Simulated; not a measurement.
# Cd3N2, PBE: a self-consistent calculation at fixed positions

Program: an electronic-structure code (development build), plane waves with its own PAW datasets. The cell is a known structure type with other elements put in, then strained and with its atoms displaced. It was generated, and needn't be a real material.

## Input

Lengths are in Å, energies in eV and positions fractional. Keys for the starting density, mixing and convergence are left out.

```yaml
crystal:
  lattice:
    - [2.223754, 3.668633, 0.115082]
    - [-2.061984, 3.575235, -0.041865]
    - [0.248101, 0.066823, 7.031221]
  atoms:
    - { symbol: Cd, position: [0.920637, 0.977, 0.995805] }
    - { symbol: "N", position: [0.373621, 0.248124, 0.157653] }
    - { symbol: "N", position: [0.629233, 0.647216, 0.779641] }
    - { symbol: Cd, position: [0.293432, 0.296861, 0.624006] }
    - { symbol: Cd, position: [0.691982, 0.547145, 0.325932] }
kpoints:
  mp_grid: { grid: [5, 5, 3], shift: [0.0, 0.5, 0.0] }
magnetization:
  spin_polarized: false
scf:
  occupations: { method: fermi_dirac }
  lower_state_search: "off"
hamiltonian:
  pseudopotentials: { kind: paw }
  xc: pbe
basis:
  ecutwfc: 420
```

## Result

- Free energy: -25525.3480 eV per cell, -5105.0696 eV per atom (its zero depends on the PAW datasets)
- Energy extrapolated to zero smearing: -25525.3282 eV per cell
- Valence electrons: 70
- k-points at the start of the run: 38
- Spin: not polarised

Electrons near each atom are the smooth valence density's integral over a sphere (radii in Å: Cd 1.40, N 1.02). The spheres may overlap, only waves up to 11 Å⁻¹ are summed, and the values aren't ionic charges.

| Atom | Electrons |
|---|---|
| Cd 1 | 18.48 |
| N 2 | 4.38 |
| N 3 | 4.31 |
| Cd 4 | 18.48 |
| Cd 5 | 18.50 |

Long-wave Fourier components of the smooth valence density, as its integral over the cell times exp(-iG·r), in electrons:

| h k l | d, Å | Re | Im |
|---|---|---|---|
| 0 0 1 | 7.017 | 0.35 | -2.21 |
| 1 0 0 | 3.752 | -1.72 | 6.87 |
| 1 1 0 | 3.619 | -3.08 | 0.96 |
| 0 1 0 | 3.613 | -6.15 | -8.59 |
| 0 0 2 | 3.508 | 1.31 | -4.07 |
| 1 0 1 | 3.412 | 32.8 | 11.5 |
| 0 1 -1 | 3.282 | 15.5 | 1.01 |
| 1 1 1 | 3.239 | 5.30 | 2.91 |
| 1 0 -1 | 3.215 | -0.77 | 7.56 |
| 1 1 -1 | 3.194 | 30.0 | 17.4 |
| 0 1 1 | 3.147 | 29.4 | 15.4 |
| 1 0 2 | 2.659 | -8.26 | -0.61 |
| 0 1 -2 | 2.584 | 37.9 | 4.52 |
| 1 1 2 | 2.541 | 28.5 | 28.6 |

This state isn't known to be the ground state.
